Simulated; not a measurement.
# Ba2Zn2Se2O2, a composed functional: a self-consistent calculation at fixed positions

Program: an electronic-structure code (development build), plane waves with its own PAW datasets. The cell is a known structure type with other elements put in, then strained and with its atoms displaced. It was generated, and needn't be a real material.

## Input

Lengths are in Å, energies in eV and positions fractional. Keys for the starting density, mixing and convergence are left out.

```yaml
crystal:
  lattice:
    - [4.096006, -0.03508, 0.009935]
    - [2.10491, -6.76649, -0.111097]
    - [-0.01534, -0.110474, -6.384219]
  atoms:
    - { symbol: Ba, position: [0.370767, 0.212372, 0.759896] }
    - { symbol: Ba, position: [0.613434, 0.722004, 0.22932] }
    - { symbol: Zn, position: [0.013451, 0.763792, 0.743742] }
    - { symbol: Zn, position: [0.929808, 0.187048, 0.255743] }
    - { symbol: Se, position: [0.715574, 0.563591, 0.744726] }
    - { symbol: Se, position: [0.285211, 0.394856, 0.263084] }
    - { symbol: O, position: [0.066764, 0.979397, 0.945644] }
    - { symbol: O, position: [0.052763, 0.955847, 0.549442] }
kpoints:
  mp_grid: { grid: [5, 3, 3], shift: [0.0, 0.0, 0.5] }
magnetization:
  spin_polarized: false
scf:
  occupations: { method: cold, width: 0.0487 }
  lower_state_search: "off"
hamiltonian:
  pseudopotentials: { kind: paw }
  xc: { exchange: r2scan, correlation: pbe }
basis:
  ecutwfc: 500
```

## Result

- Free energy: -30678.2319 eV per cell, -3834.7790 eV per atom (its zero depends on the PAW datasets)
- Energy extrapolated to zero smearing: -30678.2319 eV per cell
- Valence electrons: 88
- k-points at the start of the run: 23
- Spin: not polarised

Electrons near each atom are the smooth valence density's integral over a sphere (radii in Å: Ba 1.40, Zn 1.40, Se 1.40, O 0.95). The spheres may overlap, only waves up to 11 Å⁻¹ are summed, and the values aren't ionic charges.

| Atom | Electrons |
|---|---|
| Ba 1 | 7.38 |
| Ba 2 | 7.36 |
| Zn 3 | 11.84 |
| Zn 4 | 11.00 |
| Se 5 | 15.35 |
| Se 6 | 15.22 |
| O 7 | 5.57 |
| O 8 | 5.60 |

Long-wave Fourier components of the smooth valence density, as the integral over the cell of the density times exp(-iG·r), in electrons:

| h k l | d, Å | Re | Im |
|---|---|---|---|
| 0 1 0 | 6.745 | -8.26 | -0.06 |
| 0 0 1 | 6.381 | -1.13 | 3.97 |
| 0 1 1 | 4.718 | -20.6 | 1.15 |
| 0 1 -1 | 4.558 | 22.9 | -0.98 |
| 1 1 0 | 3.938 | 4.15 | -1.68 |
| 1 0 0 | 3.900 | 15.0 | -0.95 |
| 0 2 0 | 3.373 | -2.50 | -1.31 |
| 1 1 1 | 3.359 | 1.93 | -2.78 |
| 1 0 -1 | 3.350 | 10.5 | -3.75 |
| 1 1 -1 | 3.344 | -3.02 | -1.29 |
| 1 0 1 | 3.306 | -12.7 | 4.21 |
| 0 0 2 | 3.191 | -39.6 | 0.79 |
| 1 2 0 | 3.054 | 18.5 | 0.79 |
| 0 2 1 | 3.025 | 10.4 | 3.51 |

This state isn't known to be the ground state.
